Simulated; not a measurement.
# Ge2Pd2Sr, PBE with spin-orbit coupling: a self-consistent calculation at fixed positions

Program: an electronic-structure code (development build), plane waves with its own PAW datasets. The cell is a crystal's, with a point defect. It was generated, and needn't be a real material.

## Input

Lengths are in Å, energies in eV and positions fractional. Keys for the starting density, mixing and convergence are left out.

```yaml
crystal:
  lattice:
    - [0.047859, 4.210457, 0.026975]
    - [4.252475, 0.047859, 0.043604]
    - [2.097009, 2.096273, -5.134941]
  atoms:
    - { symbol: Ge, position: [0.330334, 0.392759, 0.197333] }
    - { symbol: Pd, position: [0.60638, 0.618996, 0.77522] }
    - { symbol: Ge, position: [0.70489, 0.232229, 0.527658] }
    - { symbol: Pd, position: [0.2794, 0.790821, 0.4613] }
    - { symbol: Sr, position: [0.079909, 0.005842, 0.980072] }
kpoints:
  mp_grid: { grid: [5, 5, 4], shift: [0.5, 0.0, 0.0] }
magnetization:
  noncollinear: true
  spin_orbit: true
scf:
  occupations: { method: fermi_dirac }
hamiltonian:
  pseudopotentials: { kind: paw_fr }
  xc: pbe
basis:
  ecutwfc: 420
```

## Result

- Free energy: -26086.3000 eV per cell, -5217.2600 eV per atom (its zero depends on the PAW datasets)
- Energy extrapolated to zero smearing: -26086.2670 eV per cell
- Valence electrons: 74
- k-points at the start of the run: 51
- Spin: spinor wavefunctions, with every site's spin moment under 0.01 μB

Electrons near each atom are the smooth valence density's integral over a sphere (radii in Å: Ge 1.40, Pd 1.40, Sr 1.40). The spheres may overlap, only waves up to 11 Å⁻¹ are summed, and the values aren't ionic charges.

| Atom | Electrons |
|---|---|
| Ge 1 | 13.43 |
| Pd 2 | 17.70 |
| Ge 3 | 13.08 |
| Pd 4 | 17.40 |
| Sr 5 | 8.20 |

Long-wave Fourier components of the smooth valence density, as its integral over the cell times exp(-iG·r), in electrons:

| h k l | d, Å | Re | Im |
|---|---|---|---|
| 0 0 1 | 5.169 | -13.2 | 3.07 |
| 0 1 0 | 3.960 | -7.95 | 4.79 |
| 1 0 0 | 3.916 | -16.5 | -7.08 |
| 0 1 1 | 3.904 | -13.6 | -4.90 |
| 1 0 1 | 3.882 | -15.0 | -6.84 |
| 1 1 1 | 3.025 | 3.52 | 2.95 |
| 1 -1 0 | 2.958 | 3.43 | 0.07 |
| 0 1 -1 | 2.704 | 5.20 | -0.98 |
| 1 0 -1 | 2.683 | 22.8 | 1.76 |
| 0 1 2 | 2.651 | 6.42 | 1.87 |
| 1 0 2 | 2.650 | 11.8 | -1.89 |
| 1 1 0 | 2.638 | 21.1 | -4.49 |
| 1 1 2 | 2.585 | 30.8 | 3.92 |
| 0 0 2 | 2.585 | 4.30 | 0.57 |

This state isn't known to be the ground state.
